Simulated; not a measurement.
# Hf2Ga4, r2SCAN: a self-consistent calculation at fixed positions

Program: an electronic-structure code (development build), plane waves with its own PAW datasets. The cell is a known structure type with other elements put in, then strained and with its atoms displaced. It was generated, and needn't be a real material.

## Input

Lengths are in Å, energies in eV and positions fractional. Keys for the starting density, mixing and convergence are left out.

```yaml
crystal:
  lattice:
    - [0.003031, 3.850159, 3.93476]
    - [3.93413, -0.041754, 3.979545]
    - [3.913274, 3.874089, -0.020898]
  atoms:
    - { symbol: Hf, position: [0.960266, 0.967414, 0.018698] }
    - { symbol: Hf, position: [0.234916, 0.257805, 0.289818] }
    - { symbol: Ga, position: [0.627179, 0.645618, 0.661987] }
    - { symbol: Ga, position: [0.09855, 0.60013, 0.689669] }
    - { symbol: Ga, position: [0.605369, 0.651058, 0.136326] }
    - { symbol: Ga, position: [0.652297, 0.108235, 0.593466] }
kpoints:
  mp_grid: { grid: [4, 4, 4], shift: [0.0, 0.0, 0.5] }
magnetization:
  spin_polarized: false
scf:
  occupations: { method: gaussian, width: 0.2051 }
  lower_state_search: "off"
hamiltonian:
  pseudopotentials: { kind: paw }
  xc: r2scan
basis:
  ecutwfc: 500
```

## Result

- Free energy: -46627.9387 eV per cell, -7771.3231 eV per atom (its zero depends on the PAW datasets)
- Energy extrapolated to zero smearing: -46627.9152 eV per cell
- Valence electrons: 104
- k-points at the start of the run: 32
- Spin: not polarised

Electrons near each atom are the smooth valence density's integral over a sphere (radii in Å: Hf 1.40, Ga 1.40). The spheres may overlap, only waves up to 11 Å⁻¹ are summed, and the values aren't ionic charges.

| Atom | Electrons |
|---|---|
| Hf 1 | 23.75 |
| Hf 2 | 23.73 |
| Ga 3 | 12.10 |
| Ga 4 | 12.06 |
| Ga 5 | 12.03 |
| Ga 6 | 12.06 |

Long-wave Fourier components of the smooth valence density, as its integral over the cell times exp(-iG·r), in electrons:

| h k l | d, Å | Re | Im |
|---|---|---|---|
| 0 1 0 | 4.572 | 6.56 | 0.06 |
| 0 0 1 | 4.540 | 4.24 | -6.00 |
| 1 1 1 | 4.508 | 11.0 | 9.86 |
| 1 0 0 | 4.503 | 9.09 | 1.12 |
| 1 1 0 | 3.967 | -6.54 | 7.57 |
| 0 1 1 | 3.922 | -6.06 | 7.96 |
| 1 0 1 | 3.883 | -0.25 | 5.78 |
| 0 1 -1 | 2.798 | 30.4 | 15.7 |
| 1 2 1 | 2.797 | 31.0 | 4.83 |
| 1 0 -1 | 2.781 | 31.4 | 3.77 |
| 1 -1 0 | 2.765 | 32.3 | 8.84 |
| 1 1 2 | 2.753 | 30.7 | 1.68 |
| 2 1 1 | 2.752 | 30.3 | 9.60 |
| 1 2 0 | 2.401 | 28.1 | 30.0 |

This state isn't known to be the ground state.
